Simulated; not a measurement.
# MnO3Ba, r2SCAN: a self-consistent calculation at fixed positions

Program: an electronic-structure code (development build), plane waves with its own PAW datasets. The cell is a known structure type with other elements put in, at an estimated volume. It was generated, and needn't be a real material.

## Input

Lengths are in Å, energies in eV and positions fractional. Keys for the starting density, mixing and convergence are left out.

```yaml
crystal:
  lattice:
    - [3.89052226, 0.0, 0.0]
    - [0.0, 3.89052226, 0.0]
    - [0.0, 0.0, 3.89052226]
  atoms:
    - { symbol: Mn, position: [0.0, 0.0, 0.0], spin: -0.14 }
    - { symbol: O, position: [0.5, 0.0, 0.0] }
    - { symbol: O, position: [0.0, 0.5, 0.0] }
    - { symbol: O, position: [0.0, 0.0, 0.5] }
    - { symbol: Ba, position: [0.5, 0.5, 0.5] }
kpoints:
  mp_grid: { grid: [5, 5, 5], shift: [0.0, 0.0, 0.0] }
magnetization:
  spin_polarized: true
scf:
  occupations: { method: fermi_dirac, width: 0.0741 }
hamiltonian:
  pseudopotentials: { kind: paw }
  xc: r2scan
basis:
  ecutwfc: 500
```

## Result

- Free energy: -11578.6716 eV per cell, -2315.7343 eV per atom (its zero depends on the PAW datasets)
- Valence electrons: 43
- Spin: collinear
- Total spin moment of the cell: about -3.0 μB

Electrons near each atom are the smooth valence density's integral over a sphere (radii in Å: Mn 1.40, O 0.95, Ba 1.40). The spheres may overlap, only waves up to 11 Å⁻¹ are summed, and the values aren't ionic charges. The spin moments are the program's own, from other spheres that don't overlap.

| Atom | Electrons | Spin moment, μB |
|---|---|---|
| Mn 1 | 15.33 | -2.57 |
| O 2 | 5.73 | -0.05 |
| O 3 | 5.73 | -0.05 |
| O 4 | 5.73 | -0.05 |
| Ba 5 | 7.49 | 0.00 |

Long-wave Fourier components of the smooth valence density, as its integral over the cell times exp(-iG·r), in electrons:

| h k l | d, Å | Re | Im |
|---|---|---|---|
| 0 0 1 | 3.890 | 11.5 | 0.00 |
| 0 1 0 | 3.890 | 11.5 | 0.00 |
| 1 0 0 | 3.890 | 11.5 | 0.00 |
| 0 1 1 | 2.751 | 8.22 | 0.00 |
| 0 1 -1 | 2.751 | 8.22 | 0.00 |
| 1 0 1 | 2.751 | 8.22 | 0.00 |
| 1 0 -1 | 2.751 | 8.22 | 0.00 |
| 1 1 0 | 2.751 | 8.22 | 0.00 |
| 1 -1 0 | 2.751 | 8.22 | 0.00 |
| 1 1 1 | 2.246 | -3.89 | 0.00 |
| 1 1 -1 | 2.246 | -3.89 | 0.00 |
| 1 -1 1 | 2.246 | -3.89 | 0.00 |
| 1 -1 -1 | 2.246 | -3.89 | 0.00 |
| 0 0 2 | 1.945 | 16.7 | 0.00 |

This state isn't known to be the ground state.
